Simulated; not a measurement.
# Si4Nb4Ir4, r2SCAN: a self-consistent calculation at fixed positions

Program: an electronic-structure code (development build), plane waves with its own PAW datasets. The cell is strained, with displaced atoms. It was generated, and needn't be a real material.

## Input

Lengths are in Å, energies in eV and positions fractional. Keys for the starting density, mixing and convergence are left out.

```yaml
crystal:
  lattice:
    - [6.494996, -0.066188, -0.01365]
    - [-0.039168, 3.856383, -0.010842]
    - [-0.01549, -0.02079, 7.24697]
  atoms:
    - { symbol: Si, position: [0.729893, 0.260153, 0.377064] }
    - { symbol: Si, position: [0.778702, 0.764169, 0.866742] }
    - { symbol: Si, position: [0.23159, 0.237064, 0.12238] }
    - { symbol: Si, position: [0.264999, 0.730322, 0.630344] }
    - { symbol: Nb, position: [0.979948, 0.255029, 0.672185] }
    - { symbol: Nb, position: [0.519277, 0.760347, 0.175049] }
    - { symbol: Nb, position: [0.477289, 0.256377, 0.829001] }
    - { symbol: Nb, position: [0.0343, 0.740811, 0.331882] }
    - { symbol: Ir, position: [0.360349, 0.234081, 0.444261] }
    - { symbol: Ir, position: [0.14255, 0.757646, 0.938762] }
    - { symbol: Ir, position: [0.850967, 0.261455, 0.068052] }
    - { symbol: Ir, position: [0.64714, 0.753385, 0.561351] }
kpoints:
  mp_grid: { grid: [3, 5, 3], shift: [0.0, 0.5, 0.5] }
magnetization:
  spin_polarized: false
scf:
  occupations: { method: fermi_dirac }
  lower_state_search: "off"
hamiltonian:
  pseudopotentials: { kind: paw }
  xc: r2scan
basis:
  ecutwfc: 500
```

## Result

- Free energy: -68616.4868 eV per cell, -5718.0406 eV per atom (its zero depends on the PAW datasets)
- Energy extrapolated to zero smearing: -68616.4214 eV per cell
- Valence electrons: 136
- k-points at the start of the run: 23
- Spin: not polarised

Electrons near each atom are the smooth valence density's integral over a sphere (radii in Å: Si 1.40, Nb 1.40, Ir 1.40). The spheres may overlap, only waves up to 11 Å⁻¹ are summed, and the values aren't ionic charges.

| Atom | Electrons |
|---|---|
| Si 1 | 4.18 |
| Si 2 | 4.13 |
| Si 3 | 4.12 |
| Si 4 | 4.16 |
| Nb 5 | 11.32 |
| Nb 6 | 11.25 |
| Nb 7 | 11.27 |
| Nb 8 | 11.27 |
| Ir 9 | 16.35 |
| Ir 10 | 16.40 |
| Ir 11 | 16.31 |
| Ir 12 | 16.37 |

Long-wave Fourier components of the smooth valence density, as the integral over the cell of the density times exp(-iG·r), in electrons:

| h k l | d, Å | Re | Im |
|---|---|---|---|
| 0 0 1 | 7.247 | -0.85 | 0.17 |
| 1 0 0 | 6.494 | -0.27 | -0.44 |
| 1 0 -1 | 4.847 | 13.4 | -0.31 |
| 1 0 1 | 4.826 | 13.8 | 0.33 |
| 0 1 0 | 3.856 | 0.60 | 0.03 |
| 0 0 2 | 3.623 | 15.4 | -0.87 |
| 0 1 -1 | 3.412 | -6.61 | 0.29 |
| 0 1 1 | 3.396 | 5.21 | -0.43 |
| 1 -1 0 | 3.345 | -2.61 | -2.21 |
| 1 1 0 | 3.286 | -0.96 | -0.70 |
| 2 0 0 | 3.247 | 12.2 | -0.84 |
| 1 0 -2 | 3.170 | -22.2 | -0.11 |
| 1 0 2 | 3.158 | 21.4 | -0.33 |
| 1 -1 1 | 3.041 | -23.6 | 2.28 |

This state isn't known to be the ground state.
